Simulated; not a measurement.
# Pb3Ag, a composed functional: a self-consistent calculation at fixed positions

Program: an electronic-structure code (development build), plane waves with its own PAW datasets. The cell is a known structure type with other elements put in, then strained and with its atoms displaced. It was generated, and needn't be a real material.

## Input

Lengths are in Å, energies in eV and positions fractional. Keys for the starting density, mixing and convergence are left out.

```yaml
crystal:
  lattice:
    - [4.767756, -0.10675, 0.063798]
    - [-0.10675, 4.750181, -0.003737]
    - [0.063798, -0.003737, 4.631259]
  atoms:
    - { symbol: Pb, position: [0.016949, 0.5628, 0.528421] }
    - { symbol: Pb, position: [0.473828, 0.001915, 0.518063] }
    - { symbol: Pb, position: [0.501109, 0.509923, 0.033506] }
    - { symbol: Ag, position: [0.985853, 0.958407, 0.999304] }
kpoints:
  mp_grid: { grid: [2, 2, 2], shift: [0, 0, 0] }
magnetization:
  spin_polarized: false
scf:
  occupations: { method: methfessel_paxton, width: 0.0757 }
hamiltonian:
  pseudopotentials: { kind: paw }
  xc: { exchange: pbesol, correlation: pbesol, exx: { coeff: 0.281 } }
basis:
  ecutwfc: 420
```

## Result

The hybrid ran on the mesh above. Its free energy and density were then corrected to a 4×4×4 mesh, by adding the change that a PBEsol run showed between the two meshes.

- Free energy: -42954.3798 eV per cell, -10738.5950 eV per atom (its zero depends on the PAW datasets)
- Valence electrons: 61
- k-points at the start of the run: 8
- Spin: not polarised

Electrons near each atom are the smooth valence density's integral over a sphere (radii in Å: Pb 1.40, Ag 1.40). The spheres may overlap, only waves up to 11 Å⁻¹ are summed, and the values aren't ionic charges.

| Atom | Electrons |
|---|---|
| Pb 1 | 12.08 |
| Pb 2 | 12.03 |
| Pb 3 | 12.01 |
| Ag 4 | 17.95 |

Long-wave Fourier components of the smooth valence density, as its integral over the cell times exp(-iG·r), in electrons:

| h k l | d, Å | Re | Im |
|---|---|---|---|
| 1 0 0 | 4.763 | 5.45 | -1.35 |
| 0 1 0 | 4.747 | 5.67 | 8.69 |
| 0 0 1 | 4.630 | 5.34 | 0.93 |
| 1 -1 0 | 3.440 | 5.50 | -5.81 |
| 1 0 1 | 3.366 | 5.70 | 5.86 |
| 0 1 -1 | 3.316 | 4.77 | -0.35 |
| 0 1 1 | 3.313 | 3.82 | 2.41 |
| 1 1 0 | 3.289 | 5.50 | 6.76 |
| 1 0 -1 | 3.276 | 5.04 | 1.12 |
| 1 -1 1 | 2.788 | 32.4 | -1.88 |
| 1 -1 -1 | 2.735 | 30.5 | 4.61 |
| 1 1 1 | 2.705 | 29.1 | -1.67 |
| 1 1 -1 | 2.659 | 29.7 | 4.48 |
| 2 0 0 | 2.381 | 26.6 | 2.39 |

This state isn't known to be the ground state.
